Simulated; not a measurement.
# CB2TbNi2, PBE: a self-consistent calculation at fixed positions

Program: an electronic-structure code (development build), plane waves with its own PAW datasets. The cell is strained, with displaced atoms. It was generated, and needn't be a real material.

## Input

Lengths are in Å, energies in eV and positions fractional. Keys for the starting density, mixing and convergence are left out.

```yaml
crystal:
  lattice:
    - [0.022412, 3.505005, -0.007231]
    - [3.498757, 0.022412, 0.021988]
    - [1.728204, 1.774358, -5.235133]
  atoms:
    - { symbol: C, position: [0.024665, 0.998955, 0.997994] }
    - { symbol: B, position: [0.136005, 0.146747, 0.720461] }
    - { symbol: B, position: [0.852839, 0.826723, 0.303625] }
    - { symbol: Tb, position: [0.476918, 0.496401, 0.999453] }
    - { symbol: Ni, position: [0.766208, 0.239385, 0.494044] }
    - { symbol: Ni, position: [0.263285, 0.732081, 0.510648] }
kpoints:
  mp_grid: { grid: [5, 5, 4], shift: [0.5, 0.5, 0.0] }
magnetization:
  spin_polarized: false
scf:
  occupations: { method: fermi_dirac }
  lower_state_search: "off"
hamiltonian:
  pseudopotentials: { kind: paw }
  xc: pbe
basis:
  ecutwfc: 420
```

## Result

- Free energy: -22183.5855 eV per cell, -3697.2642 eV per atom (its zero depends on the PAW datasets)
- Energy extrapolated to zero smearing: -22183.1903 eV per cell
- Valence electrons: 65
- k-points at the start of the run: 51
- Spin: not polarised

Electrons near each atom are the smooth valence density's integral over a sphere (radii in Å: C 1.06, B 1.15, Tb 1.40, Ni 1.38). The spheres may overlap, only waves up to 11 Å⁻¹ are summed, and the values aren't ionic charges.

| Atom | Electrons |
|---|---|
| C 1 | 4.20 |
| B 2 | 3.47 |
| B 3 | 3.30 |
| Tb 4 | 17.07 |
| Ni 5 | 18.27 |
| Ni 6 | 18.26 |

Long-wave Fourier components of the smooth valence density, as its integral over the cell times exp(-iG·r), in electrons:

| h k l | d, Å | Re | Im |
|---|---|---|---|
| 0 0 1 | 5.242 | -14.6 | 0.67 |
| 0 1 0 | 3.331 | -8.85 | -0.19 |
| 1 0 1 | 3.328 | -6.68 | -2.46 |
| 1 0 0 | 3.320 | -7.50 | -2.20 |
| 0 1 1 | 3.306 | -8.51 | -0.31 |
| 0 0 2 | 2.621 | 35.8 | -0.28 |
| 1 1 1 | 2.492 | -10.9 | 1.94 |
| 0 1 -1 | 2.488 | -7.94 | -0.34 |
| 1 0 2 | 2.480 | -11.9 | -1.23 |
| 1 0 -1 | 2.470 | -11.1 | -1.83 |
| 1 -1 0 | 2.460 | -10.5 | 5.22 |
| 0 1 2 | 2.457 | -7.55 | 0.04 |
| 1 1 0 | 2.256 | 32.8 | 1.06 |
| 1 1 2 | 2.245 | 32.8 | 0.62 |

This state isn't known to be the ground state.
